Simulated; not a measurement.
# Ag4In2Sr4, a composed functional: a self-consistent calculation at fixed positions

Program: an electronic-structure code (development build), plane waves with its own PAW datasets. The cell is a known structure type with other elements put in, at an estimated volume. It was generated, and needn't be a real material.

## Input

Lengths are in Å, energies in eV and positions fractional. Keys for the starting density, mixing and convergence are left out.

```yaml
crystal:
  lattice:
    - [5.24994, 3.062636, 0.0]
    - [5.24994, -3.062636, 0.0]
    - [1.934481, 0.0, -8.267194]
  atoms:
    - { symbol: Ag, position: [0.27382, 0.99836, 0.99744] }
    - { symbol: Ag, position: [0.00164, 0.72618, 0.50256] }
    - { symbol: Ag, position: [0.72618, 0.00164, 0.00256] }
    - { symbol: Ag, position: [0.99836, 0.27382, 0.49744] }
    - { symbol: In, position: [0.1312, 0.8688, 0.75] }
    - { symbol: In, position: [0.8688, 0.1312, 0.25] }
    - { symbol: Sr, position: [0.49302, 0.21062, 0.64778] }
    - { symbol: Sr, position: [0.78938, 0.50698, 0.85222] }
    - { symbol: Sr, position: [0.50698, 0.78938, 0.35222] }
    - { symbol: Sr, position: [0.21062, 0.49302, 0.14778] }
kpoints:
  mp_grid: { grid: [4, 4, 2], shift: [0.5, 0.5, 0.0] }
magnetization:
  spin_polarized: false
scf:
  occupations: { method: gaussian, width: 0.0756 }
  lower_state_search: "off"
hamiltonian:
  pseudopotentials: { kind: paw }
  xc: { exchange: r2scan, correlation: pbe }
basis:
  ecutwfc: 500
```

## Result

- Free energy: -55859.0981 eV per cell, -5585.9098 eV per atom (its zero depends on the PAW datasets)
- Energy extrapolated to zero smearing: -55859.0854 eV per cell
- Valence electrons: 142
- k-points at the start of the run: 12
- Spin: not polarised

Electrons near each atom are the smooth valence density's integral over a sphere (radii in Å: Ag 1.40, In 1.40, Sr 1.40). The spheres may overlap, only waves up to 11 Å⁻¹ are summed, and the values aren't ionic charges.

| Atom | Electrons |
|---|---|
| Ag 1 | 18.16 |
| Ag 2 | 18.16 |
| Ag 3 | 18.16 |
| Ag 4 | 18.16 |
| In 5 | 11.55 |
| In 6 | 11.55 |
| Sr 7 | 8.03 |
| Sr 8 | 8.03 |
| Sr 9 | 8.03 |
| Sr 10 | 8.03 |

Long-wave Fourier components of the smooth valence density, as its integral over the cell times exp(-iG·r), in electrons:

| h k l | d, Å | Re | Im |
|---|---|---|---|
| 0 1 0 | 5.254 | 31.5 | 0.00 |
| 1 0 0 | 5.254 | 31.5 | 0.00 |
| 1 1 0 | 5.112 | 3.76 | 0.00 |
| 0 1 1 | 4.690 | 21.0 | 0.00 |
| 1 0 1 | 4.690 | -21.0 | 0.00 |
| 0 1 -1 | 4.217 | 31.2 | 0.00 |
| 1 0 -1 | 4.217 | -31.2 | 0.00 |
| 0 0 2 | 4.134 | 34.4 | 0.00 |
| 1 1 2 | 3.646 | -1.48 | 0.00 |
| 0 1 2 | 3.451 | 4.71 | 0.00 |
| 1 0 2 | 3.451 | 4.71 | 0.00 |
| 0 1 -2 | 3.078 | 21.9 | 0.00 |
| 1 0 -2 | 3.078 | 21.9 | 0.00 |
| 1 -1 0 | 3.063 | -13.3 | 0.00 |

This state isn't known to be the ground state.
